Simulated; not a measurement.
# Mg2Sb2Ba, PBEsol: a self-consistent calculation at fixed positions

Program: an electronic-structure code (development build), plane waves with its own PAW datasets. The cell is a known structure type with other elements put in, at an estimated volume. It was generated, and needn't be a real material.

## Input

Lengths are in Å, energies in eV and positions fractional. Keys for the starting density, mixing and convergence are left out.

```yaml
crystal:
  lattice:
    - [4.699848, 0.0, 0.0]
    - [-2.349924, 4.070189, 0.0]
    - [0.0, 0.0, 7.731976]
  atoms:
    - { symbol: Mg, position: [0.3333, 0.6667, 0.6308] }
    - { symbol: Mg, position: [0.6667, 0.3333, 0.3692] }
    - { symbol: Sb, position: [0.6667, 0.3333, 0.7471] }
    - { symbol: Sb, position: [0.3333, 0.6667, 0.2529] }
    - { symbol: Ba, position: [0.0, 0.0, 0.0] }
kpoints:
  mp_grid: { grid: [5, 5, 3], shift: [0.0, 0.0, 0.5] }
magnetization:
  spin_polarized: false
scf:
  occupations: { method: fermi_dirac, width: 0.1131 }
  lower_state_search: "off"
hamiltonian:
  pseudopotentials: { kind: paw }
  xc: pbesol
basis:
  ecutwfc: 420
```

## Result

- Free energy: -22506.6789 eV per cell, -4501.3358 eV per atom (its zero depends on the PAW datasets)
- Energy extrapolated to zero smearing: -22506.6772 eV per cell
- Valence electrons: 60
- k-points at the start of the run: 24
- Spin: not polarised

Electrons near each atom are the smooth valence density's integral over a sphere (radii in Å: Mg 1.40, Sb 1.40, Ba 1.40). The spheres may overlap, only waves up to 11 Å⁻¹ are summed, and the values aren't ionic charges.

| Atom | Electrons |
|---|---|
| Mg 1 | 8.90 |
| Mg 2 | 8.90 |
| Sb 3 | 13.30 |
| Sb 4 | 13.30 |
| Ba 5 | 7.42 |

Long-wave Fourier components of the smooth valence density, as its integral over the cell times exp(-iG·r), in electrons:

| h k l | d, Å | Re | Im |
|---|---|---|---|
| 0 0 1 | 7.732 | -4.87 | 0.00 |
| 0 1 0 | 4.070 | -13.7 | 0.00 |
| 1 0 0 | 4.070 | -13.7 | 0.00 |
| 1 -1 0 | 4.070 | -13.8 | 0.00 |
| 0 0 2 | 3.866 | -17.6 | 0.00 |
| 0 1 1 | 3.602 | 18.1 | 0.00 |
| 0 1 -1 | 3.602 | 1.78 | 0.00 |
| 1 0 1 | 3.602 | 1.78 | 0.00 |
| 1 0 -1 | 3.602 | 18.1 | 0.00 |
| 1 -1 1 | 3.602 | 18.1 | 0.00 |
| 1 -1 -1 | 3.602 | 1.79 | 0.00 |
| 0 1 2 | 2.803 | 23.2 | 0.00 |
| 0 1 -2 | 2.803 | 0.55 | 0.00 |
| 1 0 2 | 2.803 | 0.55 | 0.00 |

This state isn't known to be the ground state.
